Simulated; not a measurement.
# Co4N2, PBE +U: a self-consistent calculation at fixed positions

Program: an electronic-structure code (development build), plane waves with its own PAW datasets. The cell matches entry 1528414 of the Crystallography Open Database, at 0.976 times its volume per atom.

## Input

Lengths are in Å, energies in eV and positions fractional. Keys for the starting density, mixing and convergence are left out.

```yaml
crystal:
  lattice:
    - [2.830128, 0.0, 0.0]
    - [0.0, 4.567877, 0.0]
    - [0.0, 0.0, 4.308718]
  atoms:
    - { symbol: Co, position: [0.0, 0.325, 0.261], spin: 3.0 }
    - { symbol: Co, position: [0.5, 0.175, 0.761], spin: 3.0 }
    - { symbol: Co, position: [0.0, 0.675, 0.739], spin: 3.0 }
    - { symbol: Co, position: [0.5, 0.825, 0.239], spin: 3.0 }
    - { symbol: "N", position: [0.0, 0.0, 0.0], spin: 0.0 }
    - { symbol: "N", position: [0.5, 0.5, 0.5], spin: 0.0 }
kpoints:
  mp_grid: { grid: [6, 4, 4], shift: [0.0, 0.5, 0.5] }
magnetization:
  spin_polarized: true
scf:
  occupations: { method: fermi_dirac, width: 0.0218 }
hamiltonian:
  pseudopotentials: { kind: paw }
  xc: pbe
  hubbard:
    projectors: all-electron-ortho-atomic
    sites: [{ species: Co, l: d, u_eff: 3.31 }]
    double_counting: amf
basis:
  ecutwfc: 420
```

## Result

- Free energy: -21272.9692 eV per cell, -3545.4949 eV per atom (its zero depends on the PAW datasets)
- Energy extrapolated to zero smearing: -21272.9677 eV per cell
- Valence electrons: 78
- k-points at the start of the run: 48 (the crystal's symmetry wasn't imposed)
- Spin: collinear
- Total spin moment of the cell: about 1.1 μB

Electrons near each atom are the smooth valence density's integral over a sphere (radii in Å: Co 1.39, N 1.02). The spheres may overlap, only waves up to 11 Å⁻¹ are summed, and the values aren't ionic charges. The spin moments are the program's own, from other spheres that don't overlap.

| Atom | Electrons | Spin moment, μB |
|---|---|---|
| Co 1 | 17.48 | 0.16 |
| Co 2 | 17.48 | 0.16 |
| Co 3 | 17.49 | 0.03 |
| Co 4 | 17.45 | 0.76 |
| N 5 | 5.20 | -0.04 |
| N 6 | 5.20 | -0.04 |

Long-wave Fourier components of the smooth valence density, as its integral over the cell times exp(-iG·r), in electrons:

| h k l | d, Å | Re | Im |
|---|---|---|---|
| 0 0 1 | 4.309 | -0.01 | 0.02 |
| 0 1 1 | 3.134 | 8.34 | 0.00 |
| 0 1 -1 | 3.134 | 8.35 | -0.02 |
| 1 0 0 | 2.830 | 0.03 | -0.01 |
| 1 1 0 | 2.406 | -14.6 | 0.02 |
| 1 -1 0 | 2.406 | -14.6 | -0.03 |
| 1 0 1 | 2.365 | 2.27 | -0.03 |
| 1 0 -1 | 2.365 | 2.28 | -0.02 |
| 0 2 0 | 2.284 | -19.9 | -0.01 |
| 0 0 2 | 2.154 | -35.5 | 0.01 |
| 1 1 1 | 2.100 | -35.5 | -0.02 |
| 1 1 -1 | 2.100 | 35.5 | 0.00 |
| 1 -1 1 | 2.100 | 35.4 | -0.02 |
| 1 -1 -1 | 2.100 | -35.5 | -0.02 |

This state isn't known to be the ground state.
